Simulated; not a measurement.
# Sn2PrNi2, PBE: a self-consistent calculation at fixed positions

Program: an electronic-structure code (development build), plane waves with its own PAW datasets. The cell is strained, with displaced atoms. It was generated, and needn't be a real material.

## Input

Lengths are in Å, energies in eV and positions fractional. Keys for the starting density, mixing and convergence are left out.

```yaml
crystal:
  lattice:
    - [0.021634, 4.224926, 0.096997]
    - [4.476653, 0.021634, -0.023436]
    - [2.275945, 2.012355, -4.86362]
  atoms:
    - { symbol: Sn, position: [0.370444, 0.357476, 0.24916] }
    - { symbol: Sn, position: [0.613472, 0.619457, 0.737707] }
    - { symbol: Pr, position: [0.993795, 0.993996, 0.99363] }
    - { symbol: Ni, position: [0.732609, 0.26202, 0.485571] }
    - { symbol: Ni, position: [0.198952, 0.735455, 0.495304] }
kpoints:
  mp_grid: { grid: [5, 5, 4], shift: [0.5, 0.0, 0.0] }
magnetization:
  spin_polarized: false
scf:
  occupations: { method: fermi_dirac }
  lower_state_search: "off"
hamiltonian:
  pseudopotentials: { kind: paw }
  xc: pbe
basis:
  ecutwfc: 420
```

## Result

- Free energy: -30663.3014 eV per cell, -6132.6603 eV per atom (its zero depends on the PAW datasets)
- Energy extrapolated to zero smearing: -30663.0646 eV per cell
- Valence electrons: 77
- k-points at the start of the run: 51
- Spin: not polarised

Electrons near each atom are the smooth valence density's integral over a sphere (radii in Å: Sn 1.40, Pr 1.40, Ni 1.38). The spheres may overlap, only waves up to 11 Å⁻¹ are summed, and the values aren't ionic charges.

| Atom | Electrons |
|---|---|
| Sn 1 | 12.75 |
| Sn 2 | 12.73 |
| Pr 3 | 10.43 |
| Ni 4 | 17.87 |
| Ni 5 | 17.85 |

Long-wave Fourier components of the smooth valence density, as its integral over the cell times exp(-iG·r), in electrons:

| h k l | d, Å | Re | Im |
|---|---|---|---|
| 0 0 1 | 4.896 | -23.8 | -1.60 |
| 0 1 1 | 4.088 | -4.80 | -0.91 |
| 0 1 0 | 4.054 | -8.45 | -0.73 |
| 1 0 0 | 3.943 | -3.56 | 0.26 |
| 1 0 1 | 3.814 | -7.70 | -1.23 |
| 1 1 1 | 3.087 | -4.04 | -4.26 |
| 1 -1 0 | 3.055 | -4.75 | -6.06 |
| 0 1 2 | 2.651 | 14.5 | 2.10 |
| 1 1 0 | 2.642 | 28.7 | 5.88 |
| 1 0 -1 | 2.641 | 11.5 | -0.46 |
| 1 -1 -1 | 2.641 | 30.0 | 3.57 |
| 0 1 -1 | 2.624 | 18.3 | 0.18 |
| 1 1 2 | 2.582 | 27.0 | 8.93 |
| 1 -1 1 | 2.546 | 26.9 | 6.76 |

This state isn't known to be the ground state.
